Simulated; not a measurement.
# Re2, LDA: a self-consistent calculation at fixed positions

Program: an electronic-structure code (development build), plane waves with its own PAW datasets. The cell is a known structure type with other elements put in, at an estimated volume. It was generated, and needn't be a real material.

## Input

Lengths are in Å, energies in eV and positions fractional. Keys for the starting density, mixing and convergence are left out.

```yaml
crystal:
  lattice:
    - [0.0, 0.0, 2.60253767]
    - [2.38529668, -2.38529668, 1.30126883]
    - [2.38529668, 2.38529668, -1.30126883]
  atoms:
    - { symbol: Re, position: [0.0, 0.0, 0.0] }
    - { symbol: Re, position: [0.75, 0.5, 0.5] }
kpoints:
  mp_grid: { grid: [8, 5, 5], shift: [0.0, 0.0, 0.0] }
magnetization:
  spin_polarized: false
scf:
  occupations: { method: fermi_dirac }
  lower_state_search: "off"
hamiltonian:
  pseudopotentials: { kind: paw }
  xc: lda
basis:
  ecutwfc: 420
```

## Result

- Free energy: -21213.0213 eV per cell, -10606.5107 eV per atom (its zero depends on the PAW datasets)
- Energy extrapolated to zero smearing: -21212.9901 eV per cell
- Valence electrons: 30
- k-points at the start of the run: 63
- Spin: not polarised

Electrons near each atom are the smooth valence density's integral over a sphere (radii in Å: Re 1.40). The spheres may overlap, only waves up to 11 Å⁻¹ are summed, and the values aren't ionic charges.

| Atom | Electrons |
|---|---|
| Re 1 | 14.28 |
| Re 2 | 14.28 |

Long-wave Fourier components of the smooth valence density, as its integral over the cell times exp(-iG·r), in electrons:

| h k l | d, Å | Re | Im |
|---|---|---|---|
| 0 1 1 | 2.385 | 12.3 | 0.00 |
| 0 1 -1 | 2.385 | 12.3 | 0.00 |
| 1 0 0 | 2.285 | 5.76 | 5.76 |
| 1 0 -1 | 2.285 | 5.76 | -5.76 |
| 1 1 0 | 2.285 | 5.76 | -5.76 |
| 1 1 -1 | 2.285 | 5.77 | 5.77 |
| 0 0 2 | 1.687 | 6.22 | 0.00 |
| 0 2 0 | 1.687 | 6.22 | 0.00 |
| 1 0 1 | 1.650 | 2.92 | -2.92 |
| 1 0 -2 | 1.650 | 2.92 | 2.92 |
| 1 1 1 | 1.650 | 2.92 | 2.92 |
| 1 1 -2 | 1.650 | 2.92 | -2.92 |
| 1 2 0 | 1.650 | 2.92 | 2.92 |
| 1 -1 0 | 1.650 | 2.92 | -2.92 |

This state isn't known to be the ground state.
